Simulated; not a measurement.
# Cd3HgS4, BLYP: a self-consistent calculation at fixed positions

Program: an electronic-structure code (development build), plane waves with its own PAW datasets. The cell is a crystal's, with a point defect. It was generated, and needn't be a real material.

## Input

Lengths are in Å, energies in eV and positions fractional. Keys for the starting density, mixing and convergence are left out.

```yaml
crystal:
  lattice:
    - [-5.9316, 0.227667, -0.058082]
    - [0.058082, -0.24658, 5.754282]
    - [2.767174, 5.642914, 2.659602]
  atoms:
    - { symbol: Cd, position: [0.993623, 0.988721, 0.010926] }
    - { symbol: Hg, position: [0.512059, 0.488834, 0.011052] }
    - { symbol: Cd, position: [0.750179, 0.736167, 0.50594] }
    - { symbol: Cd, position: [0.245276, 0.257729, 0.488884] }
    - { symbol: S, position: [0.879099, 0.131653, 0.271231] }
    - { symbol: S, position: [0.384866, 0.62994, 0.240108] }
    - { symbol: S, position: [0.623534, 0.882142, 0.746297] }
    - { symbol: S, position: [0.121772, 0.379817, 0.74661] }
kpoints:
  mp_grid: { grid: [4, 4, 3], shift: [0.0, 0.0, 0.0] }
magnetization:
  spin_polarized: false
scf:
  occupations: { method: fermi_dirac }
  lower_state_search: "off"
hamiltonian:
  pseudopotentials: { kind: paw }
  xc: blyp
basis:
  ecutwfc: 420
```

## Result

- Free energy: -42281.0920 eV per cell, -5285.1365 eV per atom (its zero depends on the PAW datasets)
- Energy extrapolated to zero smearing: -42281.0898 eV per cell
- Valence electrons: 104
- k-points at the start of the run: 26
- Spin: not polarised

Electrons near each atom are the smooth valence density's integral over a sphere (radii in Å: Cd 1.40, Hg 1.40, S 1.32). The spheres may overlap, only waves up to 11 Å⁻¹ are summed, and the values aren't ionic charges.

| Atom | Electrons |
|---|---|
| Cd 1 | 18.73 |
| Hg 2 | 18.67 |
| Cd 3 | 18.81 |
| Cd 4 | 18.82 |
| S 5 | 5.41 |
| S 6 | 5.45 |
| S 7 | 5.38 |
| S 8 | 5.36 |

Long-wave Fourier components of the smooth valence density, as its integral over the cell times exp(-iG·r), in electrons:

| h k l | d, Å | Re | Im |
|---|---|---|---|
| 0 0 1 | 5.851 | -0.90 | -2.89 |
| 1 0 0 | 5.450 | 0.84 | 2.16 |
| 0 1 0 | 5.331 | -1.96 | -0.10 |
| 1 0 -1 | 5.127 | 0.86 | 1.16 |
| 0 1 1 | 4.990 | 0.31 | 0.78 |
| 1 -1 -1 | 4.151 | -0.55 | 0.11 |
| 1 1 0 | 4.089 | -0.66 | 0.16 |
| 1 -1 0 | 3.583 | 58.3 | 11.2 |
| 1 0 1 | 3.377 | -1.45 | 1.21 |
| 1 1 -1 | 3.363 | 56.9 | 16.6 |
| 0 1 -1 | 3.359 | 3.87 | 0.49 |
| 1 1 1 | 3.341 | 55.8 | -11.5 |
| 1 -1 -2 | 3.217 | 55.6 | -11.4 |
| 1 0 -2 | 3.149 | -0.98 | 0.84 |

This state isn't known to be the ground state.
